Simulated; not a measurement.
# Ba2CuBrSi2, r2SCAN0: a self-consistent calculation at fixed positions

Program: an electronic-structure code (development build), plane waves with its own PAW datasets. The cell is a known structure type with other elements put in, then strained and with its atoms displaced. It was generated, and needn't be a real material.

## Input

Lengths are in Å, energies in eV and positions fractional. Keys for the starting density, mixing and convergence are left out.

```yaml
crystal:
  lattice:
    - [4.514191, 0.016039, -0.073895]
    - [-2.243205, 3.945781, -0.000506]
    - [-2.421722, 1.210856, 10.374287]
  atoms:
    - { symbol: Ba, position: [0.753109, 0.254489, 0.241494] }
    - { symbol: Ba, position: [0.24549, 0.740312, 0.75724] }
    - { symbol: Cu, position: [0.50339, 0.494688, 0.500179] }
    - { symbol: Br, position: [0.001217, 0.003203, 0.001051] }
    - { symbol: Si, position: [0.444079, 0.560637, 0.318827] }
    - { symbol: Si, position: [0.560863, 0.441686, 0.683755] }
kpoints:
  mp_grid: { grid: [3, 3, 1], shift: [0, 0, 0] }
magnetization:
  spin_polarized: false
scf:
  occupations: { method: fermi_dirac }
hamiltonian:
  pseudopotentials: { kind: paw }
  xc: r2scan0
basis:
  ecutwfc: 500
```

## Result

The hybrid ran on the mesh above. Its free energy and density were then corrected to a 5×5×2 mesh, by adding the change that an r2SCAN run showed between the two meshes.

- Free energy: -22624.4077 eV per cell, -3770.7346 eV per atom (its zero depends on the PAW datasets)
- Valence electrons: 54
- k-points at the start of the run: 5
- Spin: not polarised

Electrons near each atom are the smooth valence density's integral over a sphere (radii in Å: Ba 1.40, Cu 1.40, Br 1.40, Si 1.40). The spheres may overlap, only waves up to 11 Å⁻¹ are summed, and the values aren't ionic charges.

| Atom | Electrons |
|---|---|
| Ba 1 | 7.51 |
| Ba 2 | 7.52 |
| Cu 3 | 19.23 |
| Br 4 | 6.07 |
| Si 5 | 4.08 |
| Si 6 | 4.01 |

Long-wave Fourier components of the smooth valence density, as its integral over the cell times exp(-iG·r), in electrons:

| h k l | d, Å | Re | Im |
|---|---|---|---|
| 0 0 1 | 10.344 | -14.1 | 0.00 |
| 0 0 2 | 5.172 | 5.98 | -0.16 |
| 0 1 0 | 3.931 | -16.1 | -0.60 |
| 1 -1 -1 | 3.886 | -15.8 | 0.94 |
| 1 0 0 | 3.881 | -15.3 | 0.37 |
| 1 0 -1 | 3.845 | 13.1 | -0.36 |
| 0 1 1 | 3.814 | 13.1 | 0.17 |
| 1 -1 0 | 3.773 | 13.1 | -0.73 |
| 0 1 -1 | 3.550 | 28.3 | 0.59 |
| 1 -1 -2 | 3.517 | 27.9 | -0.89 |
| 1 0 1 | 3.454 | 27.7 | -0.33 |
| 0 0 3 | 3.448 | -10.2 | -0.11 |
| 1 0 -2 | 3.379 | -11.7 | 0.31 |
| 0 1 2 | 3.306 | -11.1 | -0.64 |

This state isn't known to be the ground state.
